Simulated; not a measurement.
# Yb2Cl2O4H4, r2SCAN: a self-consistent calculation at fixed positions

Program: an electronic-structure code (development build), plane waves with its own PAW datasets. The cell is strained, with displaced atoms. It was generated, and needn't be a real material.

## Input

Lengths are in Å, energies in eV and positions fractional. Keys for the starting density, mixing and convergence are left out.

```yaml
crystal:
  lattice:
    - [6.405632, 0.041516, -0.030141]
    - [0.023712, 3.637262, 0.026502]
    - [-1.832453, 0.035725, 6.539896]
  atoms:
    - { symbol: Yb, position: [0.28386, 0.261977, 0.10858] }
    - { symbol: Yb, position: [0.722118, 0.752716, 0.89477] }
    - { symbol: Cl, position: [0.227093, 0.765794, 0.419114] }
    - { symbol: Cl, position: [0.787528, 0.253679, 0.567839] }
    - { symbol: O, position: [0.105353, 0.740964, 0.906511] }
    - { symbol: O, position: [0.887999, 0.269113, 0.093014] }
    - { symbol: H, position: [0.127384, 0.749907, 0.76981] }
    - { symbol: H, position: [0.861826, 0.25473, 0.234345] }
    - { symbol: O, position: [0.538429, 0.753556, 0.169324] }
    - { symbol: O, position: [0.474874, 0.268279, 0.842876] }
    - { symbol: H, position: [0.644801, 0.76827, 0.29378] }
    - { symbol: H, position: [0.358911, 0.24032, 0.701567] }
kpoints:
  mp_grid: { grid: [3, 5, 3], shift: [0.0, 0.5, 0.0] }
magnetization:
  spin_polarized: false
scf:
  occupations: { method: fermi_dirac }
  lower_state_search: standard
hamiltonian:
  pseudopotentials: { kind: paw }
  xc: r2scan
basis:
  ecutwfc: 500
```

## Result

- Free energy: -32129.9716 eV per cell, -2677.4976 eV per atom (its zero depends on the PAW datasets)
- Energy extrapolated to zero smearing: -32129.6892 eV per cell
- Valence electrons: 90
- k-points at the start of the run: 23
- Spin: not polarised

Electrons near each atom are the smooth valence density's integral over a sphere (radii in Å: Yb 1.40, Cl 1.28, O 0.95, H 0.66). The spheres may overlap, only waves up to 11 Å⁻¹ are summed, and the values aren't ionic charges.

| Atom | Electrons |
|---|---|
| Yb 1 | 21.82 |
| Yb 2 | 21.85 |
| Cl 3 | 6.21 |
| Cl 4 | 6.20 |
| O 5 | 5.88 |
| O 6 | 5.84 |
| H 7 | 1.02 |
| H 8 | 0.92 |
| O 9 | 5.91 |
| O 10 | 5.81 |
| H 11 | 1.15 |
| H 12 | 0.86 |

Long-wave Fourier components of the smooth valence density, as its integral over the cell times exp(-iG·r), in electrons:

| h k l | d, Å | Re | Im |
|---|---|---|---|
| 0 0 1 | 6.531 | 38.0 | -1.04 |
| 1 0 0 | 6.159 | -8.17 | 0.76 |
| 1 0 -1 | 5.259 | 15.9 | -0.38 |
| 1 0 1 | 3.970 | -25.3 | 1.41 |
| 0 1 0 | 3.637 | -1.98 | 0.10 |
| 1 0 -2 | 3.282 | 25.9 | 0.70 |
| 0 0 2 | 3.265 | 9.82 | 0.58 |
| 0 1 1 | 3.197 | -16.6 | 0.53 |
| 0 1 -1 | 3.158 | 12.6 | -0.17 |
| 1 1 0 | 3.154 | -21.5 | 1.46 |
| 2 0 -1 | 3.137 | -20.6 | -0.74 |
| 1 -1 0 | 3.109 | 21.3 | 0.50 |
| 2 0 0 | 3.080 | -27.3 | 1.11 |
| 1 1 -1 | 2.994 | -19.0 | 1.94 |

This state isn't known to be the ground state.
